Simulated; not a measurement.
# Fe2C2O6, r2SCAN: a self-consistent calculation at fixed positions

Program: an electronic-structure code (development build), plane waves with its own PAW datasets. The cell is a known structure type with other elements put in, at an estimated volume. It was generated, and needn't be a real material.

## Input

Lengths are in Å, energies in eV and positions fractional. Keys for the starting density, mixing and convergence are left out.

```yaml
crystal:
  lattice:
    - [2.28860414, 3.96397719, 0.0]
    - [-2.28860414, 3.96397719, 0.0]
    - [-2.28860414, 1.32132276, 4.88600974]
  atoms:
    - { symbol: Fe, position: [0.0, 0.0, 0.0] }
    - { symbol: Fe, position: [0.5, 0.0, 0.5] }
    - { symbol: C, position: [0.25, 0.5, 0.75] }
    - { symbol: C, position: [0.75, 0.5, 0.25] }
    - { symbol: O, position: [0.5297, 0.2203, 0.75] }
    - { symbol: O, position: [0.25, 0.7797, 0.75] }
    - { symbol: O, position: [0.9703, 0.5, 0.75] }
    - { symbol: O, position: [0.4703, 0.7797, 0.25] }
    - { symbol: O, position: [0.75, 0.2203, 0.25] }
    - { symbol: O, position: [0.0297, 0.5, 0.25] }
kpoints:
  mp_grid: { grid: [5, 5, 4], shift: [0.0, 0.5, 0.0] }
magnetization:
  spin_polarized: false
scf:
  occupations: { method: cold, width: 0.0528 }
  lower_state_search: "off"
hamiltonian:
  pseudopotentials: { kind: paw }
  xc: r2scan
basis:
  ecutwfc: 500
```

## Result

- Free energy: -12882.9919 eV per cell, -1288.2992 eV per atom (its zero depends on the PAW datasets)
- Energy extrapolated to zero smearing: -12882.9919 eV per cell
- Valence electrons: 76
- k-points at the start of the run: 33
- Spin: not polarised

Electrons near each atom are the smooth valence density's integral over a sphere (radii in Å: Fe 1.40, C 1.06, O 0.95). The spheres may overlap, only waves up to 11 Å⁻¹ are summed, and the values aren't ionic charges.

| Atom | Electrons |
|---|---|
| Fe 1 | 15.78 |
| Fe 2 | 15.78 |
| C 3 | 6.01 |
| C 4 | 6.01 |
| O 5 | 6.02 |
| O 6 | 6.02 |
| O 7 | 6.02 |
| O 8 | 6.02 |
| O 9 | 6.02 |
| O 10 | 6.02 |

Long-wave Fourier components of the smooth valence density, as its integral over the cell times exp(-iG·r), in electrons:

| h k l | d, Å | Re | Im |
|---|---|---|---|
| 1 0 -1 | 3.487 | 13.8 | 0.00 |
| 1 1 1 | 3.487 | 13.8 | 0.00 |
| 0 1 0 | 3.487 | 13.8 | 0.00 |
| 0 1 2 | 2.691 | 30.0 | 0.00 |
| 1 0 1 | 2.691 | 30.0 | 0.00 |
| 1 1 -1 | 2.691 | 30.0 | 0.00 |
| 0 0 2 | 2.443 | -5.88 | 0.00 |
| 2 1 0 | 2.289 | 12.5 | 0.00 |
| 1 2 1 | 2.289 | 12.5 | 0.00 |
| 1 -1 -1 | 2.289 | 12.5 | 0.00 |
| 2 1 -1 | 2.072 | -14.8 | 0.00 |
| 1 2 0 | 2.072 | 14.8 | 0.00 |
| 1 2 2 | 2.072 | -14.8 | 0.00 |
| 1 -1 0 | 2.072 | -14.8 | 0.00 |

This state isn't known to be the ground state.
